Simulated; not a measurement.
# Pb, a composed functional: a self-consistent calculation at fixed positions

Program: an electronic-structure code (development build), plane waves with its own PAW datasets. The cell matches entry 2300256 of the Crystallography Open Database, at 0.966 times its volume per atom.

## Input

Lengths are in Å, energies in eV and positions fractional. Keys for the starting density, mixing and convergence are left out.

```yaml
crystal:
  lattice:
    - [0.0, 2.42700287, 2.42700287]
    - [2.42702264, 0.0, 2.42700287]
    - [2.42702264, 2.42700287, 0.0]
  atoms:
    - { symbol: Pb, position: [0.0, 0.0, 0.0] }
kpoints:
  mp_grid: { grid: [6, 6, 6], shift: [0.0, 0.0, 0.0] }
magnetization:
  spin_polarized: false
scf:
  occupations: { method: methfessel_paxton, width: 0.0167 }
  lower_state_search: "off"
hamiltonian:
  pseudopotentials: { kind: paw }
  xc: { exchange: pbe, correlation: vwn5 }
basis:
  ecutwfc: 420
```

## Result

- Free energy: -12004.0749 eV per cell, -12004.0749 eV per atom (its zero depends on the PAW datasets)
- Energy extrapolated to zero smearing: -12004.0748 eV per cell
- Valence electrons: 14
- k-points at the start of the run: 30
- Spin: not polarised

Electrons near each atom are the smooth valence density's integral over a sphere (radii in Å: Pb 1.40). The spheres may overlap, only waves up to 11 Å⁻¹ are summed, and the values aren't ionic charges.

| Atom | Electrons |
|---|---|
| Pb 1 | 12.06 |

Long-wave Fourier components of the smooth valence density, as its integral over the cell times exp(-iG·r), in electrons:

| h k l | d, Å | Re | Im |
|---|---|---|---|
| 0 0 1 | 2.803 | 6.96 | 0.00 |
| 0 1 0 | 2.803 | 6.96 | 0.00 |
| 1 0 0 | 2.803 | 6.96 | 0.00 |
| 1 1 1 | 2.803 | 6.96 | 0.00 |
| 0 1 1 | 2.427 | 5.76 | 0.00 |
| 1 0 1 | 2.427 | 5.76 | 0.00 |
| 1 1 0 | 2.427 | 5.76 | 0.00 |
| 1 0 -1 | 1.716 | 3.13 | 0.00 |
| 1 1 2 | 1.716 | 3.13 | 0.00 |
| 1 2 1 | 1.716 | 3.13 | 0.00 |
| 1 -1 0 | 1.716 | 3.13 | 0.00 |
| 0 1 -1 | 1.716 | 3.13 | 0.00 |
| 2 1 1 | 1.716 | 3.13 | 0.00 |
| 0 1 2 | 1.464 | 2.09 | 0.00 |

This state isn't known to be the ground state.
